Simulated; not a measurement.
# TlPt, a composed functional: a self-consistent calculation at fixed positions

Program: an electronic-structure code (development build), plane waves with its own PAW datasets. The cell is a known structure type with other elements put in, at an estimated volume. It was generated, and needn't be a real material.

## Input

Lengths are in Å, energies in eV and positions fractional. Keys for the starting density, mixing and convergence are left out.

```yaml
crystal:
  lattice:
    - [3.486772, 0.0, 0.0]
    - [0.0, 3.486772, 0.0]
    - [0.0, 0.0, 3.486772]
  atoms:
    - { symbol: Tl, position: [0.5, 0.5, 0.5] }
    - { symbol: Pt, position: [0.0, 0.0, 0.0] }
kpoints:
  mp_grid: { grid: [5, 5, 5], shift: [0.0, 0.0, 0.0] }
magnetization:
  spin_polarized: false
scf:
  occupations: { method: fermi_dirac, width: 0.0163 }
  lower_state_search: "off"
hamiltonian:
  pseudopotentials: { kind: paw }
  xc: { exchange: r2scan, correlation: pbe }
basis:
  ecutwfc: 500
```

## Result

- Free energy: -23991.4480 eV per cell, -11995.7240 eV per atom (its zero depends on the PAW datasets)
- Energy extrapolated to zero smearing: -23991.4467 eV per cell
- Valence electrons: 31
- k-points at the start of the run: 10
- Spin: not polarised

Electrons near each atom are the smooth valence density's integral over a sphere (radii in Å: Tl 1.40, Pt 1.40). The spheres may overlap, only waves up to 11 Å⁻¹ are summed, and the values aren't ionic charges.

| Atom | Electrons |
|---|---|
| Tl 1 | 11.24 |
| Pt 2 | 16.81 |

Long-wave Fourier components of the smooth valence density, as the integral over the cell of the density times exp(-iG·r), in electrons:

| h k l | d, Å | Re | Im |
|---|---|---|---|
| 0 0 1 | 3.487 | 4.37 | 0.00 |
| 0 1 0 | 3.487 | 4.37 | 0.00 |
| 1 0 0 | 3.487 | 4.37 | 0.00 |
| 0 1 1 | 2.466 | 14.2 | 0.00 |
| 0 1 -1 | 2.466 | 14.2 | 0.00 |
| 1 0 1 | 2.466 | 14.2 | 0.00 |
| 1 0 -1 | 2.466 | 14.2 | 0.00 |
| 1 1 0 | 2.466 | 14.2 | 0.00 |
| 1 -1 0 | 2.466 | 14.2 | 0.00 |
| 1 1 1 | 2.013 | 2.58 | 0.00 |
| 1 1 -1 | 2.013 | 2.58 | 0.00 |
| 1 -1 1 | 2.013 | 2.58 | 0.00 |
| 1 -1 -1 | 2.013 | 2.58 | 0.00 |
| 0 0 2 | 1.743 | 7.83 | 0.00 |

This state isn't known to be the ground state.
